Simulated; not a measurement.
# LaBAl2Ru2, r2SCAN: a self-consistent calculation at fixed positions

Program: an electronic-structure code (development build), plane waves with its own PAW datasets. The cell matches entry 4315144 of the Crystallography Open Database, at 1.000 times its volume per atom.

## Input

Lengths are in Å, energies in eV and positions fractional. Keys for the starting density, mixing and convergence are left out.

```yaml
crystal:
  lattice:
    - [4.2098083, 0.0, 0.0]
    - [0.0, 4.2098083, 0.0]
    - [0.0, 0.0, 5.66036996]
  atoms:
    - { symbol: La, position: [0.0, 0.0, 0.5] }
    - { symbol: B, position: [0.0, 0.0, 0.0] }
    - { symbol: Al, position: [0.5, 0.5, 0.2537] }
    - { symbol: Al, position: [0.5, 0.5, 0.7463] }
    - { symbol: Ru, position: [0.0, 0.5, 0.0] }
    - { symbol: Ru, position: [0.5, 0.0, 0.0] }
kpoints:
  mp_grid: { grid: [4, 4, 3], shift: [0.0, 0.0, 0.5] }
magnetization:
  spin_polarized: false
scf:
  occupations: { method: fermi_dirac }
  lower_state_search: "off"
hamiltonian:
  pseudopotentials: { kind: paw }
  xc: r2scan
basis:
  ecutwfc: 500
```

## Result

- Free energy: -19287.5534 eV per cell, -3214.5922 eV per atom (its zero depends on the PAW datasets)
- Energy extrapolated to zero smearing: -19287.5041 eV per cell
- Valence electrons: 52
- k-points at the start of the run: 12
- Spin: not polarised

Electrons near each atom are the smooth valence density's integral over a sphere (radii in Å: La 1.40, B 1.15, Al 1.40, Ru 1.40). The spheres may overlap, only waves up to 11 Å⁻¹ are summed, and the values aren't ionic charges.

| Atom | Electrons |
|---|---|
| La 1 | 8.21 |
| B 2 | 3.13 |
| Al 3 | 2.40 |
| Al 4 | 2.40 |
| Ru 5 | 15.49 |
| Ru 6 | 15.49 |

Long-wave Fourier components of the smooth valence density, as its integral over the cell times exp(-iG·r), in electrons:

| h k l | d, Å | Re | Im |
|---|---|---|---|
| 0 0 1 | 5.660 | 22.0 | 0.00 |
| 0 1 0 | 4.210 | 5.62 | 0.00 |
| 1 0 0 | 4.210 | 5.62 | 0.00 |
| 0 1 1 | 3.378 | -3.16 | 0.00 |
| 0 1 -1 | 3.378 | -3.16 | 0.00 |
| 1 0 1 | 3.378 | -3.16 | 0.00 |
| 1 0 -1 | 3.378 | -3.16 | 0.00 |
| 1 1 0 | 2.977 | -13.0 | 0.00 |
| 1 -1 0 | 2.977 | -13.0 | 0.00 |
| 0 0 2 | 2.830 | 22.1 | 0.00 |
| 1 1 1 | 2.635 | -18.9 | 0.00 |
| 1 1 -1 | 2.635 | -18.9 | 0.00 |
| 1 -1 1 | 2.635 | -18.9 | 0.00 |
| 1 -1 -1 | 2.635 | -18.9 | 0.00 |

This state isn't known to be the ground state.
